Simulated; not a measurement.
# Sn16Sc8, r2SCAN: a self-consistent calculation at fixed positions

Program: an electronic-structure code (development build), plane waves with its own PAW datasets. The cell is a crystal's, with a point defect. It was generated, and needn't be a real material.

## Input

Lengths are in Å, energies in eV and positions fractional. Keys for the starting density, mixing and convergence are left out.

```yaml
crystal:
  lattice:
    - [8.698809, 4.887218, -0.456697]
    - [-3.088259, 5.21398, -0.049555]
    - [5.572758, -0.438746, 9.44037]
  atoms:
    - { symbol: Sn, position: [0.997273, 0.000999, 0.004765] }
    - { symbol: Sc, position: [0.504346, 0.505827, 0.008582] }
    - { symbol: Sn, position: [0.237664, 0.737316, 0.519804] }
    - { symbol: Sn, position: [0.756056, 0.224796, 0.501419] }
    - { symbol: Sc, position: [0.136936, 0.495765, 0.043017] }
    - { symbol: Sc, position: [0.607984, 0.035804, 0.065521] }
    - { symbol: Sn, position: [0.044468, 0.281799, 0.556318] }
    - { symbol: Sc, position: [0.578859, 0.788198, 0.556277] }
    - { symbol: Sc, position: [0.450498, 0.224048, 0.435698] }
    - { symbol: Sc, position: [0.942138, 0.7309, 0.451241] }
    - { symbol: Sc, position: [0.377826, 0.988496, 0.95138] }
    - { symbol: Sc, position: [0.86997, 0.451462, 0.939005] }
    - { symbol: Sn, position: [0.311112, 0.37607, 0.234964] }
    - { symbol: Sn, position: [0.792578, 0.901643, 0.257057] }
    - { symbol: Sn, position: [0.211308, 0.655598, 0.738976] }
    - { symbol: Sn, position: [0.686769, 0.130597, 0.758767] }
    - { symbol: Sn, position: [0.032935, 0.130631, 0.26862] }
    - { symbol: Sn, position: [0.537142, 0.623275, 0.242054] }
    - { symbol: Sn, position: [0.201032, 0.145328, 0.75994] }
    - { symbol: Sn, position: [0.705999, 0.647192, 0.747145] }
    - { symbol: Sn, position: [0.279276, 0.894927, 0.262743] }
    - { symbol: Sn, position: [0.789244, 0.353538, 0.238208] }
    - { symbol: Sn, position: [0.485412, 0.388335, 0.746824] }
    - { symbol: Sn, position: [0.949512, 0.864616, 0.776337] }
kpoints:
  mp_grid: { grid: [2, 3, 2], shift: [0.5, 0.0, 0.0] }
magnetization:
  spin_polarized: false
scf:
  occupations: { method: fermi_dirac }
  lower_state_search: "off"
hamiltonian:
  pseudopotentials: { kind: paw }
  xc: r2scan
basis:
  ecutwfc: 500
```

## Result

- Free energy: -113739.4119 eV per cell, -4739.1422 eV per atom (its zero depends on the PAW datasets)
- Energy extrapolated to zero smearing: -113739.0930 eV per cell
- Valence electrons: 312
- k-points at the start of the run: 6
- Spin: not polarised

Electrons near each atom are the smooth valence density's integral over a sphere (radii in Å: Sn 1.40, Sc 1.40). The spheres may overlap, only waves up to 11 Å⁻¹ are summed, and the values aren't ionic charges.

| Atom | Electrons |
|---|---|
| Sn 1 | 12.42 |
| Sc 2 | 9.72 |
| Sn 3 | 12.40 |
| Sn 4 | 12.43 |
| Sc 5 | 9.30 |
| Sc 6 | 9.38 |
| Sn 7 | 12.16 |
| Sc 8 | 9.33 |
| Sc 9 | 9.27 |
| Sc 10 | 9.29 |
| Sc 11 | 9.35 |
| Sc 12 | 9.30 |
| Sn 13 | 12.43 |
| Sn 14 | 12.43 |
| Sn 15 | 12.46 |
| Sn 16 | 12.46 |
| Sn 17 | 12.42 |
| Sn 18 | 12.44 |
| Sn 19 | 12.33 |
| Sn 20 | 12.42 |
| Sn 21 | 12.32 |
| Sn 22 | 12.35 |
| Sn 23 | 12.47 |
| Sn 24 | 12.47 |

Long-wave Fourier components of the smooth valence density, as the integral over the cell of the density times exp(-iG·r), in electrons:

| h k l | d, Å | Re | Im |
|---|---|---|---|
| 0 0 1 | 9.614 | -3.28 | 1.86 |
| 1 0 0 | 9.173 | 3.35 | 4.29 |
| 1 0 1 | 8.530 | -4.63 | 1.77 |
| 0 1 -1 | 5.808 | 8.06 | 1.75 |
| 0 1 0 | 5.748 | 7.18 | -8.17 |
| 1 0 -1 | 5.620 | -2.88 | -3.17 |
| 1 -1 1 | 5.230 | 30.6 | -7.82 |
| 1 0 2 | 5.182 | 6.84 | 4.10 |
| 1 1 0 | 5.119 | 29.7 | 2.35 |
| 2 0 1 | 4.973 | 43.8 | 3.56 |
| 0 0 2 | 4.807 | -35.5 | -1.72 |
| 1 -1 0 | 4.656 | 14.3 | 5.37 |
| 1 1 -1 | 4.637 | 10.7 | 3.18 |
| 2 0 0 | 4.587 | -8.17 | -6.49 |

This state isn't known to be the ground state.
